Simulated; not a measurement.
# LuAg2O4, PBE: a self-consistent calculation at fixed positions

Program: an electronic-structure code (development build), plane waves with its own PAW datasets. The cell is a known structure type with other elements put in, then strained and with its atoms displaced. It was generated, and needn't be a real material.

## Input

Lengths are in Å, energies in eV and positions fractional. Keys for the starting density, mixing and convergence are left out.

```yaml
crystal:
  lattice:
    - [3.777793, 0.010879, 0.021306]
    - [-1.879474, 3.273357, -0.022242]
    - [0.045901, -2.218634, 9.258942]
  atoms:
    - { symbol: Lu, position: [0.975163, 0.922192, 0.98861] }
    - { symbol: Ag, position: [0.18534, 0.463628, 0.639992] }
    - { symbol: Ag, position: [0.841432, 0.631691, 0.337307] }
    - { symbol: O, position: [0.184741, 0.276859, 0.386706] }
    - { symbol: O, position: [0.909422, 0.746116, 0.642089] }
    - { symbol: O, position: [0.361999, 0.644266, 0.882796] }
    - { symbol: O, position: [0.754699, 0.405427, 0.126603] }
kpoints:
  mp_grid: { grid: [6, 6, 2], shift: [0.0, 0.5, 0.5] }
magnetization:
  spin_polarized: false
scf:
  occupations: { method: gaussian, width: 0.0292 }
  lower_state_search: "off"
hamiltonian:
  pseudopotentials: { kind: paw }
  xc: pbe
basis:
  ecutwfc: 420
```

## Result

- Free energy: -32179.1619 eV per cell, -4597.0231 eV per atom (its zero depends on the PAW datasets)
- Energy extrapolated to zero smearing: -32179.1608 eV per cell
- Valence electrons: 87
- k-points at the start of the run: 36
- Spin: not polarised

Electrons near each atom are the smooth valence density's integral over a sphere (radii in Å: Lu 1.40, Ag 1.40, O 0.95). The spheres may overlap, only waves up to 11 Å⁻¹ are summed, and the values aren't ionic charges.

| Atom | Electrons |
|---|---|
| Lu 1 | 22.76 |
| Ag 2 | 18.22 |
| Ag 3 | 18.12 |
| O 4 | 5.45 |
| O 5 | 5.57 |
| O 6 | 5.61 |
| O 7 | 5.60 |

Long-wave Fourier components of the smooth valence density, as its integral over the cell times exp(-iG·r), in electrons:

| h k l | d, Å | Re | Im |
|---|---|---|---|
| 0 0 1 | 9.251 | 3.04 | 0.67 |
| 0 0 2 | 4.625 | 10.5 | 1.58 |
| 1 0 0 | 3.261 | 33.0 | 1.14 |
| 0 1 -1 | 3.259 | 25.4 | 6.53 |
| 1 -1 0 | 3.238 | 20.4 | -6.23 |
| 1 0 -1 | 3.189 | -15.0 | 8.04 |
| 1 -1 1 | 3.188 | -11.9 | -8.71 |
| 0 1 0 | 3.186 | -13.6 | 16.2 |
| 0 0 3 | 3.083 | 41.4 | 7.64 |
| 1 0 1 | 2.974 | 23.0 | 5.52 |
| 0 1 -2 | 2.973 | 30.3 | -3.78 |
| 1 -1 -1 | 2.939 | 29.3 | -3.27 |
| 1 -1 2 | 2.831 | 23.7 | 9.30 |
| 1 0 -2 | 2.817 | 17.9 | -0.17 |

This state isn't known to be the ground state.
